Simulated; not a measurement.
# B6Si4, r2SCAN: a self-consistent calculation at fixed positions

Program: an electronic-structure code (development build), plane waves with its own PAW datasets. The cell is a known structure type with other elements put in, at an estimated volume. It was generated, and needn't be a real material.

## Input

Lengths are in Å, energies in eV and positions fractional. Keys for the starting density, mixing and convergence are left out.

```yaml
crystal:
  lattice:
    - [5.78262, 0.0, 0.0]
    - [0.0, 5.78262, 0.0]
    - [0.0, 0.0, 3.053223]
  atoms:
    - { symbol: B, position: [0.0, 0.0, 0.0] }
    - { symbol: B, position: [0.5, 0.5, 0.0] }
    - { symbol: Si, position: [0.3827, 0.8827, 0.0] }
    - { symbol: Si, position: [0.1173, 0.3827, 0.0] }
    - { symbol: Si, position: [0.6173, 0.1173, 0.0] }
    - { symbol: Si, position: [0.8827, 0.6173, 0.0] }
    - { symbol: B, position: [0.1768, 0.6768, 0.5] }
    - { symbol: B, position: [0.3232, 0.1768, 0.5] }
    - { symbol: B, position: [0.8232, 0.3232, 0.5] }
    - { symbol: B, position: [0.6768, 0.8232, 0.5] }
kpoints:
  mp_grid: { grid: [3, 3, 6], shift: [0.5, 0.5, 0.5] }
magnetization:
  spin_polarized: false
scf:
  occupations: { method: gaussian, width: 0.0151 }
  lower_state_search: "off"
hamiltonian:
  pseudopotentials: { kind: paw }
  xc: r2scan
basis:
  ecutwfc: 500
```

## Result

- Free energy: -3478.0937 eV per cell, -347.8094 eV per atom (its zero depends on the PAW datasets)
- Energy extrapolated to zero smearing: -3478.0932 eV per cell
- Valence electrons: 34
- k-points at the start of the run: 9
- Spin: not polarised

Electrons near each atom are the smooth valence density's integral over a sphere (radii in Å: B 1.15, Si 1.40). The spheres may overlap, only waves up to 11 Å⁻¹ are summed, and the values aren't ionic charges.

| Atom | Electrons |
|---|---|
| B 1 | 2.44 |
| B 2 | 2.44 |
| Si 3 | 4.19 |
| Si 4 | 4.19 |
| Si 5 | 4.19 |
| Si 6 | 4.19 |
| B 7 | 2.67 |
| B 8 | 2.67 |
| B 9 | 2.67 |
| B 10 | 2.67 |

Long-wave Fourier components of the smooth valence density, as its integral over the cell times exp(-iG·r), in electrons:

| h k l | d, Å | Re | Im |
|---|---|---|---|
| 1 1 0 | 4.089 | -2.20 | 0.00 |
| 1 -1 0 | 4.089 | -2.20 | 0.00 |
| 0 0 1 | 3.053 | 1.76 | 0.00 |
| 0 2 0 | 2.891 | -0.10 | 0.00 |
| 2 0 0 | 2.891 | -0.10 | 0.00 |
| 1 2 0 | 2.586 | -1.29 | 0.00 |
| 1 -2 0 | 2.586 | 1.29 | 0.00 |
| 2 1 0 | 2.586 | 1.29 | 0.00 |
| 2 -1 0 | 2.586 | -1.29 | 0.00 |
| 1 1 1 | 2.446 | 1.22 | 0.00 |
| 1 1 -1 | 2.446 | 1.22 | 0.00 |
| 1 -1 1 | 2.446 | 1.22 | 0.00 |
| 1 -1 -1 | 2.446 | 1.22 | 0.00 |
| 0 2 1 | 2.099 | 2.49 | 0.00 |

This state isn't known to be the ground state.
